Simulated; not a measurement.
# PtBr6K, a composed functional: a self-consistent calculation at fixed positions

Program: an electronic-structure code (development build), plane waves with its own PAW datasets. The system is an isolated atom, molecule or cluster in a periodic box.

## Input

Lengths are in Å, energies in eV and positions fractional. Keys for the starting density, mixing and convergence are left out.

```yaml
crystal:
  lattice:
    - [11.77616, 0.0, 0.0]
    - [0.0, 12.20414, 0.0]
    - [0.0, 0.0, 13.206084]
  atoms:
    - { symbol: Pt, position: [0.4970449, 0.501300374, 0.448532807], spin: 0.125 }
    - { symbol: Br, position: [0.67322358, 0.43094833, 0.527375339], spin: 0.125 }
    - { symbol: Br, position: [0.590400067, 0.478830645, 0.281746347], spin: 0.125 }
    - { symbol: Br, position: [0.42573794, 0.312750921, 0.437590667], spin: 0.125 }
    - { symbol: Br, position: [0.566688785, 0.687249079, 0.464301403], spin: 0.125 }
    - { symbol: Br, position: [0.32677642, 0.565109798, 0.365746039], spin: 0.125 }
    - { symbol: Br, position: [0.404445962, 0.523164889, 0.614207815], spin: 0.125 }
    - { symbol: K, position: [0.653532567, 0.645473697, 0.718253653], spin: 0.125 }
kpoints:
  mp_grid: { grid: [1, 1, 1], shift: [0.0, 0.0, 0.0] }
magnetization:
  spin_polarized: true
scf:
  occupations: { method: gaussian, width: 0.0833 }
hamiltonian:
  pseudopotentials: { kind: paw }
  xc: { exchange: r2scan, correlation: pbe }
basis:
  ecutwfc: 500
```

## Result

- Free energy: -30835.9365 eV per cell, -3854.4921 eV per atom (its zero depends on the PAW datasets)
- Energy extrapolated to zero smearing: -30835.9114 eV per cell
- Valence electrons: 69
- k-points at the start of the run: 1
- Spin: collinear
- Total spin moment of the cell: about 1.0 μB

Electrons near each atom are the smooth valence density's integral over a sphere (radii in Å: Pt 1.40, Br 1.40, K 1.40). The spheres may overlap, only waves up to 11 Å⁻¹ are summed, and the values aren't ionic charges. The spin moments are the program's own, from other spheres that don't overlap.

| Atom | Electrons | Spin moment, μB |
|---|---|---|
| Pt 1 | 17.08 | -0.01 |
| Br 2 | 6.09 | 0.09 |
| Br 3 | 6.04 | 0.14 |
| Br 4 | 6.04 | 0.17 |
| Br 5 | 6.13 | 0.07 |
| Br 6 | 6.07 | 0.15 |
| Br 7 | 6.11 | 0.06 |
| K 8 | 7.77 | 0.00 |

Long-wave Fourier components of the smooth valence density, as its integral over the cell times exp(-iG·r), in electrons:

| h k l | d, Å | Re | Im |
|---|---|---|---|
| 0 0 1 | 13.206 | -48.7 | -7.75 |
| 0 1 0 | 12.204 | -53.0 | 6.44 |
| 1 0 0 | 11.776 | -51.4 | 5.81 |
| 0 1 1 | 8.963 | 31.3 | 6.16 |
| 0 1 -1 | 8.963 | 43.3 | -8.85 |
| 1 0 1 | 8.789 | 31.4 | 7.11 |
| 1 0 -1 | 8.789 | 43.9 | -8.61 |
| 1 1 0 | 8.474 | 35.2 | -7.09 |
| 1 -1 0 | 8.474 | 44.1 | 0.49 |
| 1 1 1 | 7.132 | -20.1 | -10.1 |
| 1 1 -1 | 7.132 | -34.6 | 12.8 |
| 1 -1 1 | 7.132 | -31.2 | -3.45 |
| 1 -1 -1 | 7.132 | -29.1 | 1.24 |
| 0 0 2 | 6.603 | 15.6 | 13.4 |

This state isn't known to be the ground state.
